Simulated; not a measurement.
# Eu4Zr2S6, a composed functional: a self-consistent calculation at fixed positions

Program: an electronic-structure code (development build), plane waves with its own PAW datasets. The cell is a known structure type with other elements put in, at an estimated volume. It was generated, and needn't be a real material.

## Input

Lengths are in Å, energies in eV and positions fractional. Keys for the starting density, mixing and convergence are left out.

```yaml
crystal:
  lattice:
    - [7.000559, 0.0, 0.0]
    - [3.500279, -6.070521, 0.0]
    - [2.365411, 0.0, -6.944383]
  atoms:
    - { symbol: Eu, position: [0.0, 0.0, 0.0] }
    - { symbol: Eu, position: [0.1571, 0.6858, 0.5] }
    - { symbol: Eu, position: [0.8429, 0.3142, 0.5] }
    - { symbol: Zr, position: [0.66845, 0.6631, 0.0] }
    - { symbol: Zr, position: [0.33155, 0.3369, 0.0] }
    - { symbol: Eu, position: [0.5, 0.0, 0.5] }
    - { symbol: S, position: [0.92427, 0.6392, 0.22441] }
    - { symbol: S, position: [0.43653, 0.6392, 0.77559] }
    - { symbol: S, position: [0.07573, 0.3608, 0.77559] }
    - { symbol: S, position: [0.56347, 0.3608, 0.22441] }
    - { symbol: S, position: [0.28513, 0.0, 0.22275] }
    - { symbol: S, position: [0.71487, 0.0, 0.77725] }
kpoints:
  mp_grid: { grid: [3, 3, 3], shift: [0.0, 0.0, 0.0] }
magnetization:
  spin_polarized: false
scf:
  occupations: { method: gaussian, width: 0.0194 }
hamiltonian:
  pseudopotentials: { kind: paw }
  xc: { exchange: r2scan, correlation: pbesol }
basis:
  ecutwfc: 500
```

## Result

- Free energy: -49015.9314 eV per cell, -4084.6610 eV per atom (its zero depends on the PAW datasets)
- Energy extrapolated to zero smearing: -49015.9293 eV per cell
- Valence electrons: 128
- k-points at the start of the run: 14 (the crystal's symmetry wasn't imposed)
- Spin: not polarised

Electrons near each atom are the smooth valence density's integral over a sphere (radii in Å: Eu 1.40, Zr 1.40, S 1.32). The spheres may overlap, only waves up to 11 Å⁻¹ are summed, and the values aren't ionic charges.

| Atom | Electrons |
|---|---|
| Eu 1 | 14.70 |
| Eu 2 | 14.70 |
| Eu 3 | 14.70 |
| Zr 4 | 9.84 |
| Zr 5 | 9.84 |
| Eu 6 | 14.70 |
| S 7 | 5.43 |
| S 8 | 5.43 |
| S 9 | 5.43 |
| S 10 | 5.43 |
| S 11 | 5.45 |
| S 12 | 5.45 |

Long-wave Fourier components of the smooth valence density, as its integral over the cell times exp(-iG·r), in electrons:

| h k l | d, Å | Re | Im |
|---|---|---|---|
| 0 0 1 | 6.944 | -4.16 | 0.00 |
| 0 1 0 | 6.071 | 4.48 | 0.00 |
| 1 0 0 | 5.817 | 3.72 | -0.01 |
| 1 1 0 | 5.817 | 3.72 | -0.01 |
| 1 0 1 | 5.250 | 1.67 | 0.02 |
| 1 1 1 | 5.250 | 1.66 | 0.01 |
| 0 1 1 | 4.570 | 0.92 | 0.01 |
| 0 1 -1 | 4.570 | 0.93 | -0.01 |
| 1 0 -1 | 3.943 | 3.74 | 0.00 |
| 1 1 -1 | 3.943 | 3.74 | 0.00 |
| 0 0 2 | 3.472 | 38.0 | -0.01 |
| 2 1 1 | 3.454 | -9.33 | 0.01 |
| 1 -1 0 | 3.454 | -8.58 | 0.00 |
| 1 2 0 | 3.454 | -8.57 | -0.01 |

This state isn't known to be the ground state.
